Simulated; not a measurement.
# P2K3Be, BLYP: a self-consistent calculation at fixed positions

Program: an electronic-structure code (development build), plane waves with its own PAW datasets. The cell is a crystal's, with a point defect. It was generated, and needn't be a real material.

## Input

Lengths are in Å, energies in eV and positions fractional. Keys for the starting density, mixing and convergence are left out.

```yaml
crystal:
  lattice:
    - [5.626029, -0.045015, 0.070747]
    - [-2.851998, 5.005403, -0.019266]
    - [0.13205, -3.294044, 8.689088]
  atoms:
    - { symbol: P, position: [0.068724, 0.192113, 0.248284] }
    - { symbol: P, position: [0.938714, 0.829801, 0.807025] }
    - { symbol: K, position: [0.364866, 0.742323, 0.156559] }
    - { symbol: K, position: [0.631241, 0.288902, 0.852745] }
    - { symbol: K, position: [0.21651, 0.428328, 0.631612] }
    - { symbol: Be, position: [0.001331, 0.06394, 0.98983] }
kpoints:
  mp_grid: { grid: [4, 4, 2], shift: [0.5, 0.0, 0.5] }
magnetization:
  spin_polarized: false
scf:
  occupations: { method: fermi_dirac }
  lower_state_search: "off"
hamiltonian:
  pseudopotentials: { kind: paw }
  xc: blyp
total_charge: 1
basis:
  ecutwfc: 420
```

## Result

- Free energy: -6245.4472 eV per cell, -1040.9079 eV per atom (its zero depends on the PAW datasets)
- Energy extrapolated to zero smearing: -6245.3361 eV per cell
- Valence electrons: 38
- k-points at the start of the run: 16
- Spin: not polarised

Electrons near each atom are the smooth valence density's integral over a sphere (radii in Å: P 1.39, K 1.40, Be 1.31). The spheres may overlap, only waves up to 11 Å⁻¹ are summed, and the values aren't ionic charges.

| Atom | Electrons |
|---|---|
| P 1 | 4.05 |
| P 2 | 4.54 |
| K 3 | 7.80 |
| K 4 | 7.83 |
| K 5 | 7.78 |
| Be 6 | 2.34 |

Long-wave Fourier components of the smooth valence density, as its integral over the cell times exp(-iG·r), in electrons:

| h k l | d, Å | Re | Im |
|---|---|---|---|
| 0 0 1 | 8.698 | 7.25 | 5.54 |
| 0 1 -1 | 4.888 | -2.07 | 7.50 |
| 1 -1 0 | 4.830 | -0.52 | 6.22 |
| 1 0 0 | 4.804 | 0.05 | -6.81 |
| 0 1 0 | 4.665 | -4.02 | -3.22 |
| 1 -1 1 | 4.641 | 4.06 | -3.02 |
| 1 0 -1 | 4.522 | 2.00 | 3.80 |
| 0 0 2 | 4.349 | -9.35 | -3.87 |
| 1 0 1 | 3.947 | -8.93 | 5.65 |
| 0 1 -2 | 3.947 | -7.19 | -5.61 |
| 1 -1 -1 | 3.900 | -10.6 | -7.21 |
| 1 -1 2 | 3.618 | 15.1 | -0.05 |
| 0 1 1 | 3.616 | 10.7 | -2.40 |
| 1 0 -2 | 3.515 | 13.7 | 1.12 |

This state isn't known to be the ground state.
